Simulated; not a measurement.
# CsTbRh2, r2SCAN: a self-consistent calculation at fixed positions

Program: an electronic-structure code (development build), plane waves with its own PAW datasets. The cell is a known structure type with other elements put in, at an estimated volume. It was generated, and needn't be a real material.

## Input

Lengths are in Å, energies in eV and positions fractional. Keys for the starting density, mixing and convergence are left out.

```yaml
crystal:
  lattice:
    - [2.068878, 3.583398, 0.0]
    - [-2.068878, 3.583398, 0.0]
    - [-2.068878, 1.194463, 7.932894]
  atoms:
    - { symbol: Cs, position: [0.5, 0.0, 0.5] }
    - { symbol: Tb, position: [0.0, 0.0, 0.0] }
    - { symbol: Rh, position: [0.26809, 0.46382, 0.80427] }
    - { symbol: Rh, position: [0.73191, 0.53618, 0.19573] }
kpoints:
  mp_grid: { grid: [5, 5, 3], shift: [0.0, 0.0, 0.5] }
magnetization:
  spin_polarized: false
scf:
  occupations: { method: methfessel_paxton, width: 0.0413 }
hamiltonian:
  pseudopotentials: { kind: paw }
  xc: r2scan
basis:
  ecutwfc: 500
```

## Result

- Free energy: -28465.9295 eV per cell, -7116.4824 eV per atom (its zero depends on the PAW datasets)
- Energy extrapolated to zero smearing: -28465.9296 eV per cell
- Valence electrons: 62
- k-points at the start of the run: 38 (the crystal's symmetry wasn't imposed)
- Spin: not polarised

Electrons near each atom are the smooth valence density's integral over a sphere (radii in Å: Cs 1.40, Tb 1.40, Rh 1.40). The spheres may overlap, only waves up to 11 Å⁻¹ are summed, and the values aren't ionic charges.

| Atom | Electrons |
|---|---|
| Cs 1 | 6.69 |
| Tb 2 | 16.85 |
| Rh 3 | 16.15 |
| Rh 4 | 16.15 |

Long-wave Fourier components of the smooth valence density, as its integral over the cell times exp(-iG·r), in electrons:

| h k l | d, Å | Re | Im |
|---|---|---|---|
| 0 0 1 | 7.933 | 20.6 | 0.00 |
| 0 0 2 | 3.966 | -1.84 | 0.00 |
| 1 0 0 | 3.543 | 6.19 | 0.00 |
| 0 1 1 | 3.543 | 6.18 | 0.00 |
| 1 1 0 | 3.543 | 6.19 | 0.00 |
| 1 0 -1 | 3.431 | -6.79 | 0.00 |
| 0 1 0 | 3.431 | -6.79 | 0.00 |
| 1 1 1 | 3.431 | -6.79 | 0.00 |
| 0 1 2 | 3.070 | 34.6 | 0.00 |
| 1 0 1 | 3.070 | 34.6 | 0.00 |
| 1 1 -1 | 3.070 | 34.6 | 0.00 |
| 0 1 -1 | 2.863 | -2.78 | 0.00 |
| 1 0 -2 | 2.863 | -2.78 | 0.00 |
| 1 1 2 | 2.863 | -2.78 | 0.00 |

This state isn't known to be the ground state.
